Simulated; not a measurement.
# GeSe4Na3, PBE: a self-consistent calculation at fixed positions

Program: an electronic-structure code (development build), plane waves with its own PAW datasets. The cell is a known structure type with other elements put in, at an estimated volume. It was generated, and needn't be a real material.

## Input

Lengths are in Å, energies in eV and positions fractional. Keys for the starting density, mixing and convergence are left out.

```yaml
crystal:
  lattice:
    - [-3.634358, 3.634358, 3.634358]
    - [3.634358, -3.634358, 3.634358]
    - [3.634358, 3.634358, -3.634358]
  atoms:
    - { symbol: Ge, position: [0.0, 0.0, 0.0] }
    - { symbol: Se, position: [0.3804, 0.3804, 0.3804] }
    - { symbol: Se, position: [0.6196, 0.0, 0.0] }
    - { symbol: Se, position: [0.0, 0.0, 0.6196] }
    - { symbol: Se, position: [0.0, 0.6196, 0.0] }
    - { symbol: Na, position: [0.0, 0.5, 0.5] }
    - { symbol: Na, position: [0.5, 0.0, 0.5] }
    - { symbol: Na, position: [0.5, 0.5, 0.0] }
kpoints:
  mp_grid: { grid: [4, 4, 4], shift: [0.5, 0.5, 0.5] }
magnetization:
  spin_polarized: false
scf:
  occupations: { method: fermi_dirac }
  lower_state_search: "off"
hamiltonian:
  pseudopotentials: { kind: paw }
  xc: pbe
basis:
  ecutwfc: 420
```

## Result

- Free energy: -30636.3535 eV per cell, -3829.5442 eV per atom (its zero depends on the PAW datasets)
- Energy extrapolated to zero smearing: -30636.2672 eV per cell
- Valence electrons: 105
- k-points at the start of the run: 6
- Spin: not polarised

Electrons near each atom are the smooth valence density's integral over a sphere (radii in Å: Ge 1.40, Se 1.40, Na 1.40). The spheres may overlap, only waves up to 11 Å⁻¹ are summed, and the values aren't ionic charges.

| Atom | Electrons |
|---|---|
| Ge 1 | 13.05 |
| Se 2 | 14.95 |
| Se 3 | 14.95 |
| Se 4 | 14.95 |
| Se 5 | 14.95 |
| Na 6 | 8.21 |
| Na 7 | 8.21 |
| Na 8 | 8.21 |

Long-wave Fourier components of the smooth valence density, as its integral over the cell times exp(-iG·r), in electrons:

| h k l | d, Å | Re | Im |
|---|---|---|---|
| 0 0 1 | 5.140 | 11.6 | 0.00 |
| 0 1 0 | 5.140 | 11.6 | 0.00 |
| 0 1 -1 | 5.140 | 11.6 | 0.00 |
| 1 0 0 | 5.140 | 11.6 | 0.00 |
| 1 0 -1 | 5.140 | 11.6 | 0.00 |
| 1 -1 0 | 5.140 | 11.6 | 0.00 |
| 1 1 -1 | 3.634 | -3.65 | 0.00 |
| 1 -1 1 | 3.634 | -3.65 | 0.00 |
| 1 -1 -1 | 3.634 | -3.65 | 0.00 |
| 0 1 1 | 2.967 | -1.37 | 25.7 |
| 0 1 -2 | 2.967 | -1.37 | 25.7 |
| 0 2 -1 | 2.967 | -1.37 | -25.7 |
| 1 0 1 | 2.967 | -1.37 | 25.7 |
| 1 0 -2 | 2.967 | -1.37 | 25.7 |

This state isn't known to be the ground state.
